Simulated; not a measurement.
# Au6Cd10, r2SCAN: a self-consistent calculation at fixed positions

Program: an electronic-structure code (development build), plane waves with its own PAW datasets. The cell is strained, with displaced atoms. It was generated, and needn't be a real material.

## Input

Lengths are in Å, energies in eV and positions fractional. Keys for the starting density, mixing and convergence are left out.

```yaml
crystal:
  lattice:
    - [-0.098154, -0.042893, 5.315678]
    - [5.308457, -5.489722, 2.602454]
    - [5.386092, 5.469203, -2.799203]
  atoms:
    - { symbol: Au, position: [0.632818, 0.523962, 0.807491] }
    - { symbol: Au, position: [0.171445, 0.144121, 0.521677] }
    - { symbol: Au, position: [0.321291, 0.489726, 0.170699] }
    - { symbol: Au, position: [0.863725, 0.835342, 0.500571] }
    - { symbol: Au, position: [0.252881, 0.017745, 0.975141] }
    - { symbol: Au, position: [0.748219, 0.966379, 0.002793] }
    - { symbol: Cd, position: [0.228086, 0.839113, 0.301678] }
    - { symbol: Cd, position: [0.057855, 0.676172, 0.84286] }
    - { symbol: Cd, position: [0.823898, 0.151274, 0.683342] }
    - { symbol: Cd, position: [0.887166, 0.299986, 0.146855] }
    - { symbol: Cd, position: [0.348834, 0.312594, 0.84346] }
    - { symbol: Cd, position: [0.391619, 0.865204, 0.689737] }
    - { symbol: Cd, position: [0.737789, 0.670437, 0.123968] }
    - { symbol: Cd, position: [0.54461, 0.148703, 0.319623] }
    - { symbol: Cd, position: [0.769571, 0.473229, 0.493251] }
    - { symbol: Cd, position: [0.25116, 0.497177, 0.514576] }
kpoints:
  mp_grid: { grid: [4, 3, 3], shift: [0.5, 0.5, 0.5] }
magnetization:
  spin_polarized: false
scf:
  occupations: { method: methfessel_paxton, width: 0.0154 }
  lower_state_search: "off"
hamiltonian:
  pseudopotentials: { kind: paw }
  xc: r2scan
basis:
  ecutwfc: 500
```

## Result

- Free energy: -161664.2739 eV per cell, -10104.0171 eV per atom (its zero depends on the PAW datasets)
- Energy extrapolated to zero smearing: -161664.2740 eV per cell
- Valence electrons: 314
- k-points at the start of the run: 18
- Spin: not polarised

Electrons near each atom are the smooth valence density's integral over a sphere (radii in Å: Au 1.40, Cd 1.40). The spheres may overlap, only waves up to 11 Å⁻¹ are summed, and the values aren't ionic charges.

| Atom | Electrons |
|---|---|
| Au 1 | 18.05 |
| Au 2 | 18.02 |
| Au 3 | 17.90 |
| Au 4 | 17.90 |
| Au 5 | 18.02 |
| Au 6 | 18.03 |
| Cd 7 | 18.72 |
| Cd 8 | 18.76 |
| Cd 9 | 18.87 |
| Cd 10 | 18.70 |
| Cd 11 | 18.81 |
| Cd 12 | 18.95 |
| Cd 13 | 18.80 |
| Cd 14 | 18.75 |
| Cd 15 | 18.89 |
| Cd 16 | 18.95 |

Long-wave Fourier components of the smooth valence density, as its integral over the cell times exp(-iG·r), in electrons:

| h k l | d, Å | Re | Im |
|---|---|---|---|
| 0 1 0 | 7.653 | -3.47 | -1.24 |
| 0 0 1 | 7.621 | -5.79 | 9.67 |
| 0 1 -1 | 5.457 | 3.01 | 4.70 |
| 0 1 1 | 5.345 | 0.56 | 8.47 |
| 1 0 -1 | 4.829 | -14.0 | 8.33 |
| 1 1 -1 | 4.807 | -13.4 | 0.55 |
| 1 0 0 | 4.747 | -0.08 | -4.06 |
| 1 1 0 | 4.689 | 5.55 | 2.73 |
| 0 2 0 | 3.827 | 14.6 | -0.84 |
| 0 0 2 | 3.810 | 7.49 | -6.81 |
| 1 1 -2 | 3.639 | 2.20 | 7.02 |
| 1 0 -2 | 3.631 | 2.32 | 24.6 |
| 1 -1 -1 | 3.612 | 8.93 | -11.1 |
| 1 -1 0 | 3.594 | 2.98 | -15.9 |

This state isn't known to be the ground state.
